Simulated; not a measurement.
# Ho2Au2Ge2, RPBE: a self-consistent calculation at fixed positions

Program: an electronic-structure code (development build), plane waves with its own PAW datasets. The cell is strained, with displaced atoms. It was generated, and needn't be a real material.

## Input

Lengths are in Å, energies in eV and positions fractional. Keys for the starting density, mixing and convergence are left out.

```yaml
crystal:
  lattice:
    - [4.437728, -0.047438, 0.048451]
    - [-2.259947, 3.785628, -0.031366]
    - [0.079624, -0.013549, 7.241451]
  atoms:
    - { symbol: Ho, position: [0.031638, 0.016952, 0.966897] }
    - { symbol: Ho, position: [0.008098, 0.056718, 0.472168] }
    - { symbol: Au, position: [0.310153, 0.679551, 0.235314] }
    - { symbol: Au, position: [0.674919, 0.336349, 0.695323] }
    - { symbol: Ge, position: [0.300877, 0.676291, 0.689089] }
    - { symbol: Ge, position: [0.652848, 0.278633, 0.176787] }
kpoints:
  mp_grid: { grid: [5, 5, 3], shift: [0.0, 0.5, 0.5] }
magnetization:
  spin_polarized: false
scf:
  occupations: { method: fermi_dirac }
  lower_state_search: "off"
hamiltonian:
  pseudopotentials: { kind: paw }
  xc: rpbe
basis:
  ecutwfc: 420
```

## Result

- Free energy: -57588.4630 eV per cell, -9598.0772 eV per atom (its zero depends on the PAW datasets)
- Energy extrapolated to zero smearing: -57587.7840 eV per cell
- Valence electrons: 108
- k-points at the start of the run: 38
- Spin: not polarised

Electrons near each atom are the smooth valence density's integral over a sphere (radii in Å: Ho 1.40, Au 1.40, Ge 1.40). The spheres may overlap, only waves up to 11 Å⁻¹ are summed, and the values aren't ionic charges.

| Atom | Electrons |
|---|---|
| Ho 1 | 18.97 |
| Ho 2 | 19.06 |
| Au 3 | 18.11 |
| Au 4 | 18.11 |
| Ge 5 | 13.27 |
| Ge 6 | 13.28 |

Long-wave Fourier components of the smooth valence density, as its integral over the cell times exp(-iG·r), in electrons:

| h k l | d, Å | Re | Im |
|---|---|---|---|
| 0 0 1 | 7.240 | -3.46 | 0.08 |
| 1 -1 0 | 3.858 | -1.91 | 1.58 |
| 1 0 0 | 3.786 | 9.68 | -5.85 |
| 0 1 0 | 3.761 | 10.1 | -7.43 |
| 0 0 2 | 3.620 | -9.55 | -15.6 |
| 1 -1 1 | 3.434 | 9.03 | -4.52 |
| 1 0 1 | 3.378 | -5.86 | 2.30 |
| 1 -1 -1 | 3.376 | -5.89 | -9.74 |
| 0 1 -1 | 3.342 | -0.31 | 3.06 |
| 0 1 1 | 3.333 | 6.99 | -2.46 |
| 1 0 -1 | 3.332 | 5.20 | -1.55 |
| 1 -1 2 | 2.668 | 36.5 | 24.4 |
| 1 0 2 | 2.639 | 40.3 | 20.0 |
| 1 -1 -2 | 2.613 | 47.0 | -21.8 |

This state isn't known to be the ground state.
